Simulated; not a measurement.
# Zn13CoF, r2SCAN: a self-consistent calculation at fixed positions

Program: an electronic-structure code (development build), plane waves with its own PAW datasets. The cell is a crystal's, with a point defect. It was generated, and needn't be a real material.

## Input

Lengths are in Å, energies in eV and positions fractional. Keys for the starting density, mixing and convergence are left out.

```yaml
crystal:
  lattice:
    - [3.739801, 3.804263, 4.042882]
    - [3.637594, -3.689842, 4.028728]
    - [3.055324, 0.033032, -4.078239]
  atoms:
    - { symbol: Zn, position: [0.359614, 0.764764, 0.316446] }
    - { symbol: Zn, position: [0.222204, 0.644306, 0.689704] }
    - { symbol: Zn, position: [0.636035, 0.212192, 0.670882] }
    - { symbol: Zn, position: [0.764012, 0.402126, 0.328895] }
    - { symbol: Co, position: [0.013377, 0.006863, 0.514384] }
    - { symbol: Zn, position: [0.353615, 0.989735, 0.81847] }
    - { symbol: Zn, position: [0.982373, 0.645227, 0.190677] }
    - { symbol: Zn, position: [0.659834, 0.990319, 0.204588] }
    - { symbol: Zn, position: [0.027181, 0.346146, 0.813408] }
    - { symbol: Zn, position: [0.210022, 0.217335, 0.342798] }
    - { symbol: Zn, position: [0.780781, 0.783986, 0.63079] }
    - { symbol: Zn, position: [0.604134, 0.617432, 0.911385] }
    - { symbol: Zn, position: [0.388753, 0.384384, 0.069462] }
    - { symbol: Zn, position: [0.999211, 0.985671, 0.011792] }
    - { symbol: F, position: [0.609274, 0.51648, 0.573548] }
kpoints:
  mp_grid: { grid: [3, 3, 4], shift: [0.0, 0.0, 0.0] }
magnetization:
  spin_polarized: false
scf:
  occupations: { method: methfessel_paxton, width: 0.2692 }
  lower_state_search: "off"
hamiltonian:
  pseudopotentials: { kind: paw }
  xc: r2scan
total_charge: 1
basis:
  ecutwfc: 500
```

## Result

- Free energy: -49183.6762 eV per cell, -3278.9117 eV per atom (its zero depends on the PAW datasets)
- Energy extrapolated to zero smearing: -49183.6753 eV per cell
- Valence electrons: 179
- k-points at the start of the run: 19
- Spin: not polarised

Electrons near each atom are the smooth valence density's integral over a sphere (radii in Å: Zn 1.40, Co 1.39, F 0.96). The spheres may overlap, only waves up to 11 Å⁻¹ are summed, and the values aren't ionic charges.

| Atom | Electrons |
|---|---|
| Zn 1 | 11.32 |
| Zn 2 | 11.34 |
| Zn 3 | 11.35 |
| Zn 4 | 12.28 |
| Co 5 | 16.81 |
| Zn 6 | 11.38 |
| Zn 7 | 11.37 |
| Zn 8 | 11.37 |
| Zn 9 | 11.35 |
| Zn 10 | 11.22 |
| Zn 11 | 11.33 |
| Zn 12 | 12.07 |
| Zn 13 | 11.40 |
| Zn 14 | 11.41 |
| F 15 | 7.01 |

Long-wave Fourier components of the smooth valence density, as its integral over the cell times exp(-iG·r), in electrons:

| h k l | d, Å | Re | Im |
|---|---|---|---|
| 1 0 0 | 6.215 | 7.34 | 2.39 |
| 0 1 0 | 6.077 | 5.36 | 4.55 |
| 1 1 0 | 5.371 | 13.7 | -6.16 |
| 0 0 1 | 5.006 | -7.79 | 2.92 |
| 0 1 -1 | 4.113 | -6.01 | 0.30 |
| 1 0 -1 | 4.090 | -7.95 | -4.05 |
| 1 1 -1 | 4.059 | -19.2 | 1.38 |
| 1 -1 0 | 3.746 | 15.7 | -3.55 |
| 1 0 1 | 3.732 | -8.93 | -9.17 |
| 0 1 1 | 3.655 | -8.86 | -0.34 |
| 1 1 1 | 3.362 | -8.02 | 9.65 |
| 2 1 0 | 3.261 | -3.04 | 1.25 |
| 1 2 0 | 3.201 | 2.40 | 9.23 |
| 2 0 0 | 3.108 | 1.77 | -10.1 |

This state isn't known to be the ground state.
